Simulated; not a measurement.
# O, PBEsol: a self-consistent calculation at fixed positions

Program: an electronic-structure code (development build), plane waves with its own PAW datasets. The system is an isolated atom, molecule or cluster in a periodic box.

## Input

Lengths are in Å, energies in eV and positions fractional. Keys for the starting density, mixing and convergence are left out.

```yaml
crystal:
  lattice:
    - [9.413371, 0.0, 0.0]
    - [0.0, 10.315242, 0.0]
    - [0.0, 0.0, 10.467409]
  atoms:
    - { symbol: O, position: [0.608053, 0.192032, 0.242751] }
kpoints:
  mp_grid: { grid: [1, 1, 1], shift: [0.0, 0.0, 0.0] }
magnetization:
  spin_polarized: false
scf:
  occupations: { method: gaussian, width: 0.0814 }
  lower_state_search: "off"
hamiltonian:
  pseudopotentials: { kind: paw }
  xc: pbesol
basis:
  ecutwfc: 420
```

## Result

- Free energy: -553.1917 eV per cell, -553.1917 eV per atom (its zero depends on the PAW datasets)
- Energy extrapolated to zero smearing: -553.1289 eV per cell
- Valence electrons: 6
- k-points at the start of the run: 1
- Spin: not polarised

Electrons near each atom are the smooth valence density's integral over a sphere (radii in Å: O 0.95). The spheres may overlap, only waves up to 11 Å⁻¹ are summed, and the values aren't ionic charges.

| Atom | Electrons |
|---|---|
| O 1 | 5.00 |

Long-wave Fourier components of the smooth valence density, as its integral over the cell times exp(-iG·r), in electrons:

| h k l | d, Å | Re | Im |
|---|---|---|---|
| 0 0 1 | 10.467 | 0.26 | -5.80 |
| 0 1 0 | 10.315 | 2.07 | -5.42 |
| 1 0 0 | 9.413 | -4.49 | 3.62 |
| 0 1 1 | 7.347 | -5.16 | -2.24 |
| 0 1 -1 | 7.347 | 5.34 | 1.76 |
| 1 0 1 | 6.999 | 3.31 | 4.50 |
| 1 0 -1 | 6.999 | -3.70 | -4.18 |
| 1 1 0 | 6.953 | 1.73 | 5.31 |
| 1 -1 0 | 6.953 | -4.82 | -2.81 |
| 1 1 1 | 5.792 | 5.21 | -1.44 |
| 1 1 -1 | 5.792 | -5.06 | 1.91 |
| 1 -1 1 | 5.792 | -2.93 | 4.54 |
| 1 -1 -1 | 5.792 | 2.51 | -4.79 |
| 0 0 2 | 5.234 | -5.26 | -0.48 |

This state isn't known to be the ground state.
